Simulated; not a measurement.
# Cs2Au6S4, r2SCAN with spin-orbit coupling: a self-consistent calculation at fixed positions

Program: an electronic-structure code (development build), plane waves with its own PAW datasets. The cell is a known structure type with other elements put in, at an estimated volume. It was generated, and needn't be a real material.

## Input

Lengths are in Å, energies in eV and positions fractional. Keys for the starting density, mixing and convergence are left out.

```yaml
crystal:
  lattice:
    - [0.0, 4.333128, 0.0]
    - [8.167668, -2.166564, 0.0]
    - [3.412448, 0.0, -8.193846]
  atoms:
    - { symbol: Cs, position: [0.1369, 0.2738, 0.9542] }
    - { symbol: Cs, position: [0.8631, 0.7262, 0.0458] }
    - { symbol: Au, position: [0.5903, 0.1806, 0.3615] }
    - { symbol: Au, position: [0.4097, 0.8194, 0.6385] }
    - { symbol: S, position: [0.522, 0.044, 0.7704] }
    - { symbol: S, position: [0.478, 0.956, 0.2296] }
    - { symbol: Au, position: [0.0566, 0.1132, 0.6005] }
    - { symbol: Au, position: [0.9434, 0.8868, 0.3995] }
    - { symbol: S, position: [0.1945, 0.389, 0.3152] }
    - { symbol: S, position: [0.8055, 0.611, 0.6848] }
    - { symbol: Au, position: [0.6891, 0.3782, 0.5585] }
    - { symbol: Au, position: [0.3109, 0.6218, 0.4415] }
kpoints:
  mp_grid: { grid: [4, 3, 3], shift: [0.0, 0.0, 0.0] }
magnetization:
  noncollinear: true
  spin_orbit: true
scf:
  occupations: { method: fermi_dirac }
hamiltonian:
  pseudopotentials: { kind: paw_fr }
  xc: r2scan
basis:
  ecutwfc: 500
```

## Result

- Free energy: -93802.1191 eV per cell, -7816.8433 eV per atom (its zero depends on the PAW datasets)
- Energy extrapolated to zero smearing: -93802.0753 eV per cell
- Valence electrons: 156
- k-points at the start of the run: 19
- Spin: spinor wavefunctions, with every site's spin moment under 0.01 μB

Electrons near each atom are the smooth valence density's integral over a sphere (radii in Å: Cs 1.40, Au 1.40, S 1.32). The spheres may overlap, only waves up to 11 Å⁻¹ are summed, and the values aren't ionic charges.

| Atom | Electrons |
|---|---|
| Cs 1 | 6.69 |
| Cs 2 | 6.69 |
| Au 3 | 17.81 |
| Au 4 | 17.81 |
| S 5 | 5.30 |
| S 6 | 5.30 |
| Au 7 | 17.82 |
| Au 8 | 17.82 |
| S 9 | 5.23 |
| S 10 | 5.23 |
| Au 11 | 17.82 |
| Au 12 | 17.82 |

Long-wave Fourier components of the smooth valence density, as the integral over the cell of the density times exp(-iG·r), in electrons:

| h k l | d, Å | Re | Im |
|---|---|---|---|
| 0 0 1 | 8.194 | -72.9 | 0.00 |
| 0 1 0 | 7.540 | 15.9 | 0.00 |
| 0 1 1 | 7.064 | -6.15 | 0.00 |
| 0 1 -1 | 4.718 | -2.77 | 0.00 |
| 0 1 2 | 4.374 | -11.7 | 0.00 |
| 1 0 0 | 4.165 | -6.89 | 0.00 |
| 1 -1 0 | 4.165 | -6.89 | 0.00 |
| 0 0 2 | 4.097 | 20.3 | 0.00 |
| 0 2 1 | 4.070 | -1.28 | 0.00 |
| 1 0 1 | 3.883 | 10.0 | 0.00 |
| 1 -1 -1 | 3.883 | 10.0 | 0.00 |
| 0 2 0 | 3.770 | -13.4 | 0.00 |
| 1 0 -1 | 3.563 | 4.17 | 0.00 |
| 1 -1 1 | 3.563 | 4.17 | 0.00 |

This state isn't known to be the ground state.
